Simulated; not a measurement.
# GeBaHgAgSe4, PBE: a self-consistent calculation at fixed positions

Program: an electronic-structure code (development build), plane waves with its own PAW datasets. The cell is a crystal's, with a point defect. It was generated, and needn't be a real material.

## Input

Lengths are in Å, energies in eV and positions fractional. Keys for the starting density, mixing and convergence are left out.

```yaml
crystal:
  lattice:
    - [-3.681204, 3.75509, 4.262035]
    - [3.710128, -3.711431, 4.248349]
    - [3.609683, 3.641929, -4.223613]
  atoms:
    - { symbol: Ge, position: [0.483285, 0.528264, 0.996426] }
    - { symbol: Ba, position: [0.977234, 0.004121, 0.008062] }
    - { symbol: Hg, position: [0.684321, 0.162868, 0.462349] }
    - { symbol: Ag, position: [0.269359, 0.809137, 0.509595] }
    - { symbol: Se, position: [0.852555, 0.848395, 0.391016] }
    - { symbol: Se, position: [0.441742, 0.456087, 0.607653] }
    - { symbol: Se, position: [0.148144, 0.535919, 0.013146] }
    - { symbol: Se, position: [0.507921, 0.160476, 0.0136] }
kpoints:
  mp_grid: { grid: [3, 3, 4], shift: [0.0, 0.5, 0.0] }
magnetization:
  spin_polarized: false
scf:
  occupations: { method: fermi_dirac }
  lower_state_search: "off"
hamiltonian:
  pseudopotentials: { kind: paw }
  xc: pbe
basis:
  ecutwfc: 420
```

## Result

- Free energy: -53529.6118 eV per cell, -6691.2015 eV per atom (its zero depends on the PAW datasets)
- Energy extrapolated to zero smearing: -53529.5693 eV per cell
- Valence electrons: 127
- k-points at the start of the run: 19
- Spin: not polarised

Electrons near each atom are the smooth valence density's integral over a sphere (radii in Å: Ge 1.40, Ba 1.40, Hg 1.40, Ag 1.40, Se 1.40). The spheres may overlap, only waves up to 11 Å⁻¹ are summed, and the values aren't ionic charges.

| Atom | Electrons |
|---|---|
| Ge 1 | 13.08 |
| Ba 2 | 7.28 |
| Hg 3 | 18.57 |
| Ag 4 | 17.96 |
| Se 5 | 15.07 |
| Se 6 | 15.01 |
| Se 7 | 15.03 |
| Se 8 | 14.99 |

Long-wave Fourier components of the smooth valence density, as its integral over the cell times exp(-iG·r), in electrons:

| h k l | d, Å | Re | Im |
|---|---|---|---|
| 1 0 0 | 5.611 | -24.7 | -5.54 |
| 0 1 0 | 5.568 | -1.81 | 1.67 |
| 0 1 -1 | 5.554 | -26.3 | 1.59 |
| 1 0 -1 | 5.530 | -12.7 | -2.24 |
| 1 -1 0 | 5.253 | -5.49 | 1.16 |
| 0 0 1 | 5.153 | -8.13 | -5.39 |
| 1 1 -1 | 4.255 | -30.5 | -6.51 |
| 1 -1 1 | 3.698 | 6.83 | 6.45 |
| 1 -1 -1 | 3.659 | 7.65 | -1.06 |
| 2 0 -1 | 3.310 | 40.8 | -25.3 |
| 0 2 -1 | 3.302 | 31.4 | -38.7 |
| 1 1 0 | 3.301 | 29.0 | 42.9 |
| 1 1 -2 | 3.262 | 29.7 | 35.6 |
| 2 -1 0 | 3.105 | 0.78 | 21.7 |

This state isn't known to be the ground state.
